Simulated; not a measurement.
# O6Cr2Ce2, PBE +U: a self-consistent calculation at fixed positions

Program: an electronic-structure code (development build), plane waves with its own PAW datasets. The cell is strained, with displaced atoms. It was generated, and needn't be a real material.

## Input

Lengths are in Å, energies in eV and positions fractional. Keys for the starting density, mixing and convergence are left out.

```yaml
crystal:
  lattice:
    - [7.750069, -0.077668, 0.055926]
    - [-0.038834, 3.894371, -0.012196]
    - [0.027963, -0.012196, 3.81475]
  atoms:
    - { symbol: O, position: [0.246563, 0.506038, 0.989231] }
    - { symbol: O, position: [0.736168, 0.466095, 0.008619] }
    - { symbol: O, position: [0.994472, 0.465916, 0.471545] }
    - { symbol: O, position: [0.489347, 0.450002, 0.54126] }
    - { symbol: O, position: [0.254113, 0.020466, 0.519947] }
    - { symbol: O, position: [0.768632, 0.044386, 0.460129] }
    - { symbol: Cr, position: [0.256177, 0.479431, 0.467477], spin: 3.9 }
    - { symbol: Cr, position: [0.750735, 0.447192, 0.476164], spin: -3.9 }
    - { symbol: Ce, position: [0.998633, 0.975486, 0.999074], spin: 1.3 }
    - { symbol: Ce, position: [0.501908, 0.992834, 0.01584], spin: -1.3 }
kpoints:
  mp_grid: { grid: [3, 5, 5], shift: [0.5, 0.5, 0.0] }
magnetization:
  spin_polarized: true
scf:
  occupations: { method: fermi_dirac, width: 0.1339 }
hamiltonian:
  pseudopotentials: { kind: paw }
  xc: pbe
  hubbard:
    projectors: all-electron-ortho-atomic
    sites:
      - { species: Ce, l: f, u_eff: 3.74 }
      - { species: Cr, l: d, u_eff: 3.12 }
      - { species: O, l: p, u_eff: 0.0 }
    v: [{ species: [Ce, O], l: [f, p], v: 0.8, r_cut: 3.004 }]
basis:
  ecutwfc: 420
```

## Result

- Free energy: -23315.2830 eV per cell, -2331.5283 eV per atom (its zero depends on the PAW datasets)
- Energy extrapolated to zero smearing: -23315.2825 eV per cell
- Valence electrons: 88
- k-points at the start of the run: 38
- Spin: collinear
- Total spin moment of the cell: about 0.0 μB

Electrons near each atom are the smooth valence density's integral over a sphere (radii in Å: O 0.95, Cr 1.40, Ce 1.40). The spheres may overlap, only waves up to 11 Å⁻¹ are summed, and the values aren't ionic charges. The spin moments are the program's own, from other spheres that don't overlap.

| Atom | Electrons | Spin moment, μB |
|---|---|---|
| O 1 | 5.77 | 0.02 |
| O 2 | 5.79 | -0.01 |
| O 3 | 5.75 | -0.01 |
| O 4 | 5.77 | 0.01 |
| O 5 | 5.76 | 0.01 |
| O 6 | 5.94 | -0.03 |
| Cr 7 | 14.86 | 2.17 |
| Cr 8 | 15.57 | -1.86 |
| Ce 9 | 9.21 | 0.94 |
| Ce 10 | 9.23 | -0.96 |

Long-wave Fourier components of the smooth valence density, as its integral over the cell times exp(-iG·r), in electrons:

| h k l | d, Å | Re | Im |
|---|---|---|---|
| 1 0 0 | 7.748 | -0.27 | -0.05 |
| 0 1 0 | 3.894 | -17.8 | -9.23 |
| 2 0 0 | 3.874 | -18.4 | 2.27 |
| 0 0 1 | 3.814 | -17.9 | -4.51 |
| 1 -1 0 | 3.507 | -2.99 | -0.47 |
| 1 1 0 | 3.452 | 4.75 | 1.72 |
| 1 0 1 | 3.442 | 1.51 | -1.31 |
| 1 0 -1 | 3.403 | -2.49 | 1.86 |
| 2 -1 0 | 2.774 | 16.5 | -4.54 |
| 2 0 1 | 2.738 | 16.8 | -0.23 |
| 0 1 -1 | 2.733 | 16.6 | 6.02 |
| 2 1 0 | 2.719 | 17.0 | 5.41 |
| 0 1 1 | 2.716 | 14.9 | 9.56 |
| 2 0 -1 | 2.699 | 16.0 | -7.15 |

This state isn't known to be the ground state. An open f shell has many self-consistent states, and a run often ends in a higher one.
